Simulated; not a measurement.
# PbGeS4Li2, r2SCAN with spin-orbit coupling: a self-consistent calculation at fixed positions

Program: an electronic-structure code (development build), plane waves with its own PAW datasets. The cell matches entry 4002652 of the Crystallography Open Database, at 1.023 times its volume per atom.

## Input

Lengths are in Å, energies in eV and positions fractional. Keys for the starting density, mixing and convergence are left out.

```yaml
crystal:
  lattice:
    - [-3.286, 3.286, 3.909657]
    - [3.286, -3.286, 3.909657]
    - [3.286, 3.286, -3.909657]
  atoms:
    - { symbol: Pb, position: [0.0, 0.0, 0.0] }
    - { symbol: Ge, position: [0.5, 0.5, 0.0] }
    - { symbol: S, position: [0.4654, 0.4654, 0.606] }
    - { symbol: S, position: [0.5346, 0.1406, 0.0] }
    - { symbol: S, position: [0.8594, 0.8594, 0.394] }
    - { symbol: S, position: [0.1406, 0.5346, 0.0] }
    - { symbol: Li, position: [0.75, 0.25, 0.5] }
    - { symbol: Li, position: [0.25, 0.75, 0.5] }
kpoints:
  mp_grid: { grid: [4, 4, 4], shift: [0.0, 0.0, 0.0] }
magnetization:
  noncollinear: true
  spin_orbit: true
scf:
  occupations: { method: fermi_dirac }
hamiltonian:
  pseudopotentials: { kind: paw_fr }
  xc: r2scan
basis:
  ecutwfc: 500
```

## Result

- Free energy: -20227.3477 eV per cell, -2528.4185 eV per atom (its zero depends on the PAW datasets)
- Energy extrapolated to zero smearing: -20227.3477 eV per cell
- Valence electrons: 58
- k-points at the start of the run: 64 (the crystal's symmetry wasn't imposed)
- Spin: spinor wavefunctions, with every site's spin moment under 0.01 μB

Electrons near each atom are the smooth valence density's integral over a sphere (radii in Å: Pb 1.40, Ge 1.40, S 1.32, Li 1.40). The spheres may overlap, only waves up to 11 Å⁻¹ are summed, and the values aren't ionic charges.

| Atom | Electrons |
|---|---|
| Pb 1 | 11.76 |
| Ge 2 | 13.36 |
| S 3 | 5.37 |
| S 4 | 5.37 |
| S 5 | 5.37 |
| S 6 | 5.37 |
| Li 7 | 2.78 |
| Li 8 | 2.78 |

Long-wave Fourier components of the smooth valence density, as its integral over the cell times exp(-iG·r), in electrons:

| h k l | d, Å | Re | Im |
|---|---|---|---|
| 0 1 0 | 5.031 | -4.22 | 0.00 |
| 0 1 -1 | 5.031 | -4.22 | 0.00 |
| 1 0 0 | 5.031 | -4.22 | 0.00 |
| 1 0 -1 | 5.031 | -4.22 | 0.00 |
| 0 0 1 | 4.647 | 19.1 | 0.00 |
| 1 -1 0 | 4.647 | 19.1 | 0.00 |
| 1 1 -1 | 3.910 | 9.04 | 0.00 |
| 1 -1 1 | 3.286 | 12.3 | 0.00 |
| 1 -1 -1 | 3.286 | 12.3 | 0.00 |
| 0 2 -1 | 2.992 | 20.2 | -8.48 |
| 1 1 0 | 2.992 | 20.2 | 8.48 |
| 1 1 -2 | 2.992 | 20.2 | 8.48 |
| 2 0 -1 | 2.992 | 20.2 | -8.48 |
| 1 0 1 | 2.751 | -1.07 | -4.60 |

This state isn't known to be the ground state.
